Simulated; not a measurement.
# NdB2Ru3, a composed functional: a self-consistent calculation at fixed positions

Program: an electronic-structure code (development build), plane waves with its own PAW datasets. The cell is a known structure type with other elements put in, then strained and with its atoms displaced. It was generated, and needn't be a real material.

## Input

Lengths are in Å, energies in eV and positions fractional. Keys for the starting density, mixing and convergence are left out.

```yaml
crystal:
  lattice:
    - [5.614618, 0.043946, -0.231607]
    - [-2.76925, 4.946563, 0.183274]
    - [-0.127952, 0.043041, 3.091226]
  atoms:
    - { symbol: Nd, position: [0.99752, 0.002648, 0.990144] }
    - { symbol: B, position: [0.336575, 0.670245, 0.996639] }
    - { symbol: B, position: [0.663324, 0.32871, 0.992598] }
    - { symbol: Ru, position: [0.491833, 0.993558, 0.496882] }
    - { symbol: Ru, position: [0.501163, 0.498758, 0.495858] }
    - { symbol: Ru, position: [0.997613, 0.500048, 0.509749] }
kpoints:
  mp_grid: { grid: [4, 4, 6], shift: [0.5, 0.0, 0.5] }
magnetization:
  spin_polarized: false
scf:
  occupations: { method: gaussian, width: 0.0521 }
  lower_state_search: "off"
hamiltonian:
  pseudopotentials: { kind: paw }
  xc: { exchange: pbe, correlation: pbe }
basis:
  ecutwfc: 420
```

## Result

- Free energy: -25279.6457 eV per cell, -4213.2743 eV per atom (its zero depends on the PAW datasets)
- Energy extrapolated to zero smearing: -25279.6370 eV per cell
- Valence electrons: 68
- k-points at the start of the run: 48
- Spin: not polarised

Electrons near each atom are the smooth valence density's integral over a sphere (radii in Å: Nd 1.40, B 1.15, Ru 1.40). The spheres may overlap, only waves up to 11 Å⁻¹ are summed, and the values aren't ionic charges.

| Atom | Electrons |
|---|---|
| Nd 1 | 11.59 |
| B 2 | 2.98 |
| B 3 | 2.96 |
| Ru 4 | 15.30 |
| Ru 5 | 15.33 |
| Ru 6 | 15.28 |

Long-wave Fourier components of the smooth valence density, as its integral over the cell times exp(-iG·r), in electrons:

| h k l | d, Å | Re | Im |
|---|---|---|---|
| 0 1 0 | 4.967 | -5.07 | 0.26 |
| 1 0 0 | 4.914 | -5.21 | -0.22 |
| 1 -1 0 | 4.842 | -5.15 | -0.20 |
| 0 0 1 | 3.082 | -20.0 | 0.69 |
| 1 1 0 | 2.872 | -0.70 | -0.99 |
| 1 -2 0 | 2.829 | -0.80 | 0.91 |
| 2 -1 0 | 2.800 | -0.86 | 0.76 |
| 1 -1 -1 | 2.707 | 13.2 | 0.83 |
| 1 0 -1 | 2.683 | 13.1 | -0.90 |
| 0 1 1 | 2.653 | 13.0 | -0.55 |
| 0 1 -1 | 2.586 | 12.5 | -0.19 |
| 1 0 1 | 2.545 | 12.1 | 1.46 |
| 1 -1 1 | 2.505 | 11.9 | 0.22 |
| 0 2 0 | 2.483 | 27.4 | 0.60 |

This state isn't known to be the ground state.
